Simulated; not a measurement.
# S4Li2Cr2, r2SCAN +U: a self-consistent calculation at fixed positions

Program: an electronic-structure code (development build), plane waves with its own PAW datasets. The cell is a known structure type with other elements put in, at an estimated volume. It was generated, and needn't be a real material.

## Input

Lengths are in Å, energies in eV and positions fractional. Keys for the starting density, mixing and convergence are left out.

```yaml
crystal:
  lattice:
    - [1.640817, 2.841977, 0.0]
    - [-1.640817, 2.841977, 0.0]
    - [0.0, 0.0, 12.708817]
  atoms:
    - { symbol: S, position: [0.3333, 0.3334, 0.128] }
    - { symbol: S, position: [0.6666, 0.6667, 0.628] }
    - { symbol: S, position: [0.3333, 0.3334, 0.372] }
    - { symbol: S, position: [0.6667, 0.6667, 0.872] }
    - { symbol: Li, position: [0.0, 0.0, 0.0] }
    - { symbol: Li, position: [0.0, 0.0, 0.5] }
    - { symbol: Cr, position: [0.0, 0.0, 0.25] }
    - { symbol: Cr, position: [0.0, 0.0, 0.75] }
kpoints:
  mp_grid: { grid: [6, 6, 2], shift: [0.0, 0.0, 0.5] }
magnetization:
  spin_polarized: false
scf:
  occupations: { method: cold, width: 0.0809 }
  lower_state_search: "off"
hamiltonian:
  pseudopotentials: { kind: paw }
  xc: r2scan
  hubbard:
    projectors: all-electron-ortho-atomic
    sites: [{ species: Cr, l: d, u: 6.63, j: 0.84 }]
basis:
  ecutwfc: 500
```

## Result

- Free energy: -10792.9863 eV per cell, -1349.1233 eV per atom (its zero depends on the PAW datasets)
- Energy extrapolated to zero smearing: -10792.9853 eV per cell
- Valence electrons: 58
- k-points at the start of the run: 21
- Spin: not polarised

Electrons near each atom are the smooth valence density's integral over a sphere (radii in Å: S 1.32, Li 1.40, Cr 1.40). The spheres may overlap, only waves up to 11 Å⁻¹ are summed, and the values aren't ionic charges.

| Atom | Electrons |
|---|---|
| S 1 | 5.46 |
| S 2 | 5.46 |
| S 3 | 5.46 |
| S 4 | 5.46 |
| Li 5 | 2.96 |
| Li 6 | 2.96 |
| Cr 7 | 13.31 |
| Cr 8 | 13.31 |

Eigenvalues of the Hubbard occupation matrices (for one spin):

- Cr 7 3d: 0.24 0.24 0.51 0.51 0.96
- Cr 8 3d: 0.24 0.24 0.51 0.51 0.96

Long-wave Fourier components of the smooth valence density, as the integral over the cell of the density times exp(-iG·r), in electrons:

| h k l | d, Å | Re | Im |
|---|---|---|---|
| 0 0 2 | 6.354 | -20.7 | 0.00 |
| 0 0 4 | 3.177 | 11.5 | 0.00 |
| 0 1 0 | 2.842 | 16.8 | 0.00 |
| 1 0 0 | 2.842 | 16.8 | 0.00 |
| 1 1 0 | 2.842 | 16.8 | 0.00 |
| 0 1 1 | 2.773 | -5.76 | 0.00 |
| 0 1 -1 | 2.773 | 5.76 | 0.00 |
| 1 0 1 | 2.773 | -5.76 | 0.00 |
| 1 0 -1 | 2.773 | 5.76 | 0.00 |
| 1 1 1 | 2.773 | 5.76 | 0.00 |
| 1 1 -1 | 2.773 | -5.76 | 0.00 |
| 0 1 2 | 2.594 | -13.2 | 0.00 |
| 0 1 -2 | 2.594 | -13.2 | 0.00 |
| 1 0 2 | 2.594 | -13.2 | 0.00 |

A later search on this cell and these settings reached a state 196 meV per atom lower, so the state above isn't the ground state. Spin polarisation was switched off, and a magnetic state may lie much lower.
